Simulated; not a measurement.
# Ag2As4Ce2, r2SCAN: a self-consistent calculation at fixed positions

Program: an electronic-structure code (development build), plane waves with its own PAW datasets. The cell matches entry 1525868 of the Crystallography Open Database, at 0.971 times its volume per atom.

## Input

Lengths are in Å, energies in eV and positions fractional. Keys for the starting density, mixing and convergence are left out.

```yaml
crystal:
  lattice:
    - [4.038319, 0.0, 0.0]
    - [0.0, 4.038319, 0.0]
    - [0.0, 0.0, 10.424541]
  atoms:
    - { symbol: Ag, position: [0.75, 0.25, 0.0] }
    - { symbol: Ag, position: [0.25, 0.75, 0.0] }
    - { symbol: As, position: [0.25, 0.25, 0.1747] }
    - { symbol: As, position: [0.75, 0.75, 0.8253] }
    - { symbol: Ce, position: [0.25, 0.25, 0.7293] }
    - { symbol: Ce, position: [0.75, 0.75, 0.2707] }
    - { symbol: As, position: [0.75, 0.25, 0.5] }
    - { symbol: As, position: [0.25, 0.75, 0.5] }
kpoints:
  mp_grid: { grid: [5, 5, 2], shift: [0.5, 0.5, 0.5] }
magnetization:
  spin_polarized: false
scf:
  occupations: { method: fermi_dirac, width: 0.0536 }
  lower_state_search: standard
hamiltonian:
  pseudopotentials: { kind: paw }
  xc: r2scan
basis:
  ecutwfc: 500
```

## Result

- Free energy: -47852.5265 eV per cell, -5981.5658 eV per atom (its zero depends on the PAW datasets)
- Energy extrapolated to zero smearing: -47852.4698 eV per cell
- Valence electrons: 122
- k-points at the start of the run: 6
- Spin: not polarised

Electrons near each atom are the smooth valence density's integral over a sphere (radii in Å: Ag 1.40, As 1.40, Ce 1.40). The spheres may overlap, only waves up to 11 Å⁻¹ are summed, and the values aren't ionic charges.

| Atom | Electrons |
|---|---|
| Ag 1 | 18.21 |
| Ag 2 | 18.21 |
| As 3 | 14.23 |
| As 4 | 14.23 |
| Ce 5 | 9.29 |
| Ce 6 | 9.29 |
| As 7 | 13.98 |
| As 8 | 13.98 |

Long-wave Fourier components of the smooth valence density, as the integral over the cell of the density times exp(-iG·r), in electrons:

| h k l | d, Å | Re | Im |
|---|---|---|---|
| 0 0 1 | 10.425 | 18.0 | 0.00 |
| 0 0 2 | 5.212 | 27.2 | 0.00 |
| 0 1 1 | 3.766 | -8.13 | 0.00 |
| 0 1 -1 | 3.766 | 8.13 | 0.00 |
| 1 0 1 | 3.766 | -8.13 | 0.00 |
| 1 0 -1 | 3.766 | 8.13 | 0.00 |
| 0 0 3 | 3.475 | -11.6 | 0.00 |
| 0 1 2 | 3.192 | -19.6 | 0.00 |
| 0 1 -2 | 3.192 | 19.6 | 0.00 |
| 1 0 2 | 3.192 | -19.6 | 0.00 |
| 1 0 -2 | 3.192 | 19.6 | 0.00 |
| 1 1 0 | 2.856 | 16.2 | 0.00 |
| 1 -1 0 | 2.856 | -16.2 | 0.00 |
| 1 1 1 | 2.754 | -2.93 | 0.00 |

This state isn't known to be the ground state. Spin polarisation was switched off, and a magnetic state may lie much lower.
